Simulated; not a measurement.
# Lu2Cl2Co4H4, a composed functional: a self-consistent calculation at fixed positions

Program: an electronic-structure code (development build), plane waves with its own PAW datasets. The cell is a known structure type with other elements put in, at an estimated volume. It was generated, and needn't be a real material.

## Input

Lengths are in Å, energies in eV and positions fractional. Keys for the starting density, mixing and convergence are left out.

```yaml
crystal:
  lattice:
    - [6.408133, 0.0, 0.0]
    - [0.0, 3.6601, 0.0]
    - [-1.802364, 0.0, 6.546573]
  atoms:
    - { symbol: Lu, position: [0.28036, 0.25, 0.10779] }
    - { symbol: Lu, position: [0.71964, 0.75, 0.89221] }
    - { symbol: Cl, position: [0.2279, 0.75, 0.4242] }
    - { symbol: Cl, position: [0.7721, 0.25, 0.5758] }
    - { symbol: Co, position: [0.1049, 0.75, 0.9072] }
    - { symbol: Co, position: [0.8951, 0.25, 0.0928] }
    - { symbol: H, position: [0.13, 0.75, 0.7655] }
    - { symbol: H, position: [0.87, 0.25, 0.2345] }
    - { symbol: Co, position: [0.5411, 0.75, 0.1587] }
    - { symbol: Co, position: [0.4589, 0.25, 0.8413] }
    - { symbol: H, position: [0.6459, 0.75, 0.3005] }
    - { symbol: H, position: [0.3541, 0.25, 0.6995] }
kpoints:
  mp_grid: { grid: [3, 5, 3], shift: [0.0, 0.0, 0.0] }
magnetization:
  spin_polarized: false
scf:
  occupations: { method: fermi_dirac, width: 0.0579 }
  lower_state_search: "off"
hamiltonian:
  pseudopotentials: { kind: paw }
  xc: { exchange: { b88: 0.54, pbe: 0.46 }, correlation: lda }
basis:
  ecutwfc: 420
```

## Result

- Free energy: -52552.2183 eV per cell, -4379.3515 eV per atom (its zero depends on the PAW datasets)
- Energy extrapolated to zero smearing: -52552.1742 eV per cell
- Valence electrons: 136
- k-points at the start of the run: 15
- Spin: not polarised

Electrons near each atom are the smooth valence density's integral over a sphere (radii in Å: Lu 1.40, Cl 1.28, Co 1.39, H 0.66). The spheres may overlap, only waves up to 11 Å⁻¹ are summed, and the values aren't ionic charges.

| Atom | Electrons |
|---|---|
| Lu 1 | 23.58 |
| Lu 2 | 23.58 |
| Cl 3 | 6.18 |
| Cl 4 | 6.18 |
| Co 5 | 17.52 |
| Co 6 | 17.52 |
| H 7 | 1.55 |
| H 8 | 1.55 |
| Co 9 | 17.46 |
| Co 10 | 17.46 |
| H 11 | 1.56 |
| H 12 | 1.56 |

Long-wave Fourier components of the smooth valence density, as its integral over the cell times exp(-iG·r), in electrons:

| h k l | d, Å | Re | Im |
|---|---|---|---|
| 0 0 1 | 6.547 | 67.8 | 0.00 |
| 1 0 0 | 6.178 | -12.2 | 0.00 |
| 1 0 -1 | 5.241 | 8.85 | 0.00 |
| 1 0 1 | 3.995 | -13.3 | 0.00 |
| 1 0 -2 | 3.274 | 25.3 | 0.00 |
| 0 0 2 | 3.273 | 9.69 | 0.00 |
| 0 1 1 | 3.195 | -11.2 | 0.00 |
| 0 1 -1 | 3.195 | 11.2 | 0.00 |
| 1 1 0 | 3.149 | -18.1 | 0.00 |
| 1 -1 0 | 3.149 | 18.1 | 0.00 |
| 2 0 -1 | 3.133 | -12.0 | 0.00 |
| 2 0 0 | 3.089 | -11.4 | 0.00 |
| 1 1 -1 | 3.001 | 6.20 | 0.00 |
| 1 -1 -1 | 3.001 | -6.20 | 0.00 |

This state isn't known to be the ground state.
